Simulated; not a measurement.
# BeAl2, PBE: a self-consistent calculation at fixed positions

Program: an electronic-structure code (development build), plane waves with its own PAW datasets. The cell is a known structure type with other elements put in, then strained and with its atoms displaced. It was generated, and needn't be a real material.

## Input

Lengths are in Å, energies in eV and positions fractional. Keys for the starting density, mixing and convergence are left out.

```yaml
crystal:
  lattice:
    - [-0.003132, 2.973474, 0.001936]
    - [2.899225, -0.003132, -0.029182]
    - [1.499963, 1.481726, -5.338555]
  atoms:
    - { symbol: Be, position: [0.025081, 0.06692, 0.978902] }
    - { symbol: Al, position: [0.382647, 0.312579, 0.283009] }
    - { symbol: Al, position: [0.574758, 0.682984, 0.739272] }
kpoints:
  mp_grid: { grid: [6, 6, 4], shift: [0.5, 0.5, 0.0] }
magnetization:
  spin_polarized: false
scf:
  occupations: { method: fermi_dirac }
  lower_state_search: "off"
hamiltonian:
  pseudopotentials: { kind: paw }
  xc: pbe
basis:
  ecutwfc: 420
```

## Result

- Free energy: -1166.8812 eV per cell, -388.9604 eV per atom (its zero depends on the PAW datasets)
- Energy extrapolated to zero smearing: -1166.8660 eV per cell
- Valence electrons: 8
- k-points at the start of the run: 72
- Spin: not polarised

Electrons near each atom are the smooth valence density's integral over a sphere (radii in Å: Be 1.31, Al 1.40). The spheres may overlap, only waves up to 11 Å⁻¹ are summed, and the values aren't ionic charges.

| Atom | Electrons |
|---|---|
| Be 1 | 1.98 |
| Al 2 | 1.99 |
| Al 3 | 2.14 |

Long-wave Fourier components of the smooth valence density, as its integral over the cell times exp(-iG·r), in electrons:

| h k l | d, Å | Re | Im |
|---|---|---|---|
| 0 0 1 | 5.324 | 0.90 | 0.23 |
| 1 0 0 | 2.865 | -0.15 | -0.20 |
| 1 0 1 | 2.863 | 0.19 | -0.07 |
| 0 1 1 | 2.811 | -0.14 | -0.13 |
| 0 1 0 | 2.783 | 0.17 | -0.22 |
| 0 0 2 | 2.662 | -0.12 | 0.22 |
| 1 0 -1 | 2.281 | 0.04 | -0.07 |
| 1 0 2 | 2.278 | 0.10 | 0.01 |
| 0 1 2 | 2.267 | 0.04 | -0.02 |
| 0 1 -1 | 2.224 | -0.03 | -0.09 |
| 1 -1 0 | 2.078 | -0.20 | -0.02 |
| 1 1 1 | 2.074 | -0.23 | -0.05 |
| 1 -1 -1 | 1.946 | -0.14 | -0.02 |
| 1 -1 1 | 1.926 | 0.19 | 0.00 |

This state isn't known to be the ground state.
